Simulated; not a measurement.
# Ge2Pb2P4, PBE: a self-consistent calculation at fixed positions

Program: an electronic-structure code (development build), plane waves with its own PAW datasets. The cell is a known structure type with other elements put in, at an estimated volume. It was generated, and needn't be a real material.

## Input

Lengths are in Å, energies in eV and positions fractional. Keys for the starting density, mixing and convergence are left out.

```yaml
crystal:
  lattice:
    - [0.0, 5.873805, 0.0]
    - [5.873805, 0.0, 0.0]
    - [2.936903, 2.936903, -5.787742]
  atoms:
    - { symbol: Ge, position: [0.5, 0.5, 0.0] }
    - { symbol: Ge, position: [0.25, 0.75, 0.5] }
    - { symbol: Pb, position: [0.0, 0.0, 0.0] }
    - { symbol: Pb, position: [0.75, 0.25, 0.5] }
    - { symbol: P, position: [0.375, 0.389, 0.75] }
    - { symbol: P, position: [0.611, 0.125, 0.25] }
    - { symbol: P, position: [0.875, 0.861, 0.75] }
    - { symbol: P, position: [0.139, 0.625, 0.25] }
kpoints:
  mp_grid: { grid: [4, 4, 3], shift: [0.5, 0.5, 0.5] }
magnetization:
  spin_polarized: false
scf:
  occupations: { method: fermi_dirac }
  lower_state_search: "off"
hamiltonian:
  pseudopotentials: { kind: paw }
  xc: pbe
basis:
  ecutwfc: 420
```

## Result

- Free energy: -35422.4040 eV per cell, -4427.8005 eV per atom (its zero depends on the PAW datasets)
- Energy extrapolated to zero smearing: -35422.3117 eV per cell
- Valence electrons: 76
- k-points at the start of the run: 16
- Spin: not polarised

Electrons near each atom are the smooth valence density's integral over a sphere (radii in Å: Ge 1.40, Pb 1.40, P 1.39). The spheres may overlap, only waves up to 11 Å⁻¹ are summed, and the values aren't ionic charges.

| Atom | Electrons |
|---|---|
| Ge 1 | 12.86 |
| Ge 2 | 12.86 |
| Pb 3 | 12.20 |
| Pb 4 | 12.20 |
| P 5 | 4.55 |
| P 6 | 4.55 |
| P 7 | 4.55 |
| P 8 | 4.55 |

Long-wave Fourier components of the smooth valence density, as its integral over the cell times exp(-iG·r), in electrons:

| h k l | d, Å | Re | Im |
|---|---|---|---|
| 0 1 0 | 5.238 | -1.48 | 1.48 |
| 0 1 1 | 5.238 | -1.48 | -1.48 |
| 1 0 0 | 5.238 | -1.48 | -1.48 |
| 1 0 1 | 5.238 | -1.48 | 1.48 |
| 1 1 0 | 3.374 | 37.2 | 8.99 |
| 1 1 2 | 3.374 | 37.2 | -8.99 |
| 1 -1 1 | 3.374 | 37.2 | 8.99 |
| 1 -1 -1 | 3.374 | 37.2 | -8.99 |
| 0 1 2 | 3.225 | -1.70 | 1.70 |
| 0 1 -1 | 3.225 | -1.70 | -1.70 |
| 1 0 2 | 3.225 | -1.70 | -1.70 |
| 1 0 -1 | 3.225 | -1.70 | 1.70 |
| 0 2 1 | 2.937 | 27.0 | 0.01 |
| 2 0 1 | 2.937 | 27.0 | 0.01 |

This state isn't known to be the ground state.
